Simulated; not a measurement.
# Cl6Ti2Au2, r2SCAN +U: a self-consistent calculation at fixed positions

Program: an electronic-structure code (development build), plane waves with its own PAW datasets. The cell is a known structure type with other elements put in, then strained and with its atoms displaced. It was generated, and needn't be a real material.

## Input

Lengths are in Å, energies in eV and positions fractional. Keys for the starting density, mixing and convergence are left out.

```yaml
crystal:
  lattice:
    - [0.044019, 6.620029, -0.027473]
    - [6.63517, 0.044019, -0.108091]
    - [3.420592, 3.352611, -5.016053]
  atoms:
    - { symbol: Cl, position: [0.195989, 0.211359, 0.003486] }
    - { symbol: Cl, position: [0.246355, 0.779696, 0.995929] }
    - { symbol: Cl, position: [0.788121, 0.770522, 0.000392] }
    - { symbol: Cl, position: [0.76149, 0.199383, 0.033292] }
    - { symbol: Ti, position: [0.72586, 0.242402, 0.509297] }
    - { symbol: Ti, position: [0.255812, 0.735996, 0.496861] }
    - { symbol: Au, position: [0.529833, 0.512933, 0.976888] }
    - { symbol: Au, position: [0.993576, 0.035664, 0.983814] }
    - { symbol: Cl, position: [0.305753, 0.297905, 0.42781] }
    - { symbol: Cl, position: [0.720331, 0.715444, 0.56615] }
kpoints:
  mp_grid: { grid: [4, 4, 4], shift: [0.5, 0.0, 0.5] }
magnetization:
  spin_polarized: false
scf:
  occupations: { method: fermi_dirac, width: 0.0866 }
  lower_state_search: "off"
hamiltonian:
  pseudopotentials: { kind: paw }
  xc: r2scan
  hubbard:
    projectors: all-electron-ortho-atomic
    sites: [{ species: Ti, l: d, u_eff: 3.39 }]
total_charge: -2
basis:
  ecutwfc: 500
```

## Result

- Free energy: -37804.1769 eV per cell, -3780.4177 eV per atom (its zero depends on the PAW datasets)
- Energy extrapolated to zero smearing: -37804.0527 eV per cell
- Valence electrons: 106
- k-points at the start of the run: 32
- Spin: not polarised

Electrons near each atom are the smooth valence density's integral over a sphere (radii in Å: Cl 1.28, Ti 1.40, Au 1.40). The spheres may overlap, only waves up to 11 Å⁻¹ are summed, and the values aren't ionic charges.

| Atom | Electrons |
|---|---|
| Cl 1 | 7.14 |
| Cl 2 | 6.45 |
| Cl 3 | 6.58 |
| Cl 4 | 7.28 |
| Ti 5 | 10.55 |
| Ti 6 | 10.56 |
| Au 7 | 18.54 |
| Au 8 | 19.62 |
| Cl 9 | 6.45 |
| Cl 10 | 6.69 |

Eigenvalues of the Hubbard occupation matrices (for one spin):

- Ti 5 3d: 0.02 0.02 0.02 0.39 0.98
- Ti 6 3d: 0.02 0.02 0.02 0.41 0.98

Long-wave Fourier components of the smooth valence density, as its integral over the cell times exp(-iG·r), in electrons:

| h k l | d, Å | Re | Im |
|---|---|---|---|
| 0 1 1 | 5.594 | 2.55 | -2.89 |
| 1 0 1 | 5.522 | 3.96 | 3.00 |
| 1 0 0 | 5.481 | -0.94 | 3.93 |
| 0 1 0 | 5.428 | 1.17 | -1.85 |
| 0 0 1 | 4.946 | 23.5 | 2.91 |
| 1 1 1 | 4.716 | 23.5 | -7.67 |
| 1 -1 0 | 4.655 | 22.3 | 2.93 |
| 1 1 2 | 3.463 | 35.2 | 0.86 |
| 1 -1 -1 | 3.419 | 33.8 | -0.56 |
| 1 1 0 | 3.365 | 34.5 | -3.31 |
| 1 -1 1 | 3.361 | 34.0 | 5.95 |
| 0 2 1 | 3.316 | 33.0 | -4.27 |
| 2 0 1 | 3.310 | 33.4 | 0.25 |
| 0 1 2 | 2.992 | 3.91 | -2.77 |

This state isn't known to be the ground state.
